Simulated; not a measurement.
# Rh4Si4, PBE: a self-consistent calculation at fixed positions

Program: an electronic-structure code (development build), plane waves with its own PAW datasets. The cell is strained, with displaced atoms. It was generated, and needn't be a real material.

## Input

Lengths are in Å, energies in eV and positions fractional. Keys for the starting density, mixing and convergence are left out.

```yaml
crystal:
  lattice:
    - [4.57844, 0.014938, -0.017855]
    - [0.014873, 4.530146, -0.012057]
    - [2.144668, -0.00608, 4.807651]
  atoms:
    - { symbol: Rh, position: [0.181143, 0.813846, 0.106871] }
    - { symbol: Rh, position: [0.341561, 0.316837, 0.340018] }
    - { symbol: Rh, position: [0.773213, 0.172172, 0.904399] }
    - { symbol: Rh, position: [0.709795, 0.634531, 0.532594] }
    - { symbol: Si, position: [0.202599, 0.875591, 0.592159] }
    - { symbol: Si, position: [0.307051, 0.368794, 0.88433] }
    - { symbol: Si, position: [0.831085, 0.139277, 0.352568] }
    - { symbol: Si, position: [0.716827, 0.664857, 0.097576] }
kpoints:
  mp_grid: { grid: [4, 4, 4], shift: [0.5, 0.5, 0.0] }
magnetization:
  spin_polarized: false
scf:
  occupations: { method: fermi_dirac, width: 0.0311 }
  lower_state_search: "off"
hamiltonian:
  pseudopotentials: { kind: paw }
  xc: pbe
basis:
  ecutwfc: 420
```

## Result

- Free energy: -28158.0549 eV per cell, -3519.7569 eV per atom (its zero depends on the PAW datasets)
- Energy extrapolated to zero smearing: -28158.0540 eV per cell
- Valence electrons: 84
- k-points at the start of the run: 32
- Spin: not polarised

Electrons near each atom are the smooth valence density's integral over a sphere (radii in Å: Rh 1.40, Si 1.40). The spheres may overlap, only waves up to 11 Å⁻¹ are summed, and the values aren't ionic charges.

| Atom | Electrons |
|---|---|
| Rh 1 | 17.06 |
| Rh 2 | 16.96 |
| Rh 3 | 16.86 |
| Rh 4 | 16.89 |
| Si 5 | 3.79 |
| Si 6 | 4.04 |
| Si 7 | 4.30 |
| Si 8 | 4.32 |

Long-wave Fourier components of the smooth valence density, as its integral over the cell times exp(-iG·r), in electrons:

| h k l | d, Å | Re | Im |
|---|---|---|---|
| 0 0 1 | 4.816 | 1.61 | -10.3 |
| 0 1 0 | 4.530 | -2.56 | -1.62 |
| 1 0 0 | 4.188 | -2.60 | 2.74 |
| 1 0 1 | 4.080 | -10.8 | -2.09 |
| 0 1 -1 | 3.308 | 13.7 | -5.17 |
| 0 1 1 | 3.291 | 17.1 | -0.58 |
| 1 1 0 | 3.088 | 10.0 | 4.09 |
| 1 -1 0 | 3.063 | 5.57 | -8.19 |
| 1 1 1 | 3.037 | 30.6 | 10.3 |
| 1 -1 1 | 3.026 | -34.0 | -2.42 |
| 1 0 -1 | 2.671 | 26.7 | -5.46 |
| 1 0 2 | 2.587 | -4.80 | 6.53 |
| 0 0 2 | 2.408 | 9.51 | 4.07 |
| 1 1 -1 | 2.309 | 13.3 | 3.61 |

This state isn't known to be the ground state.
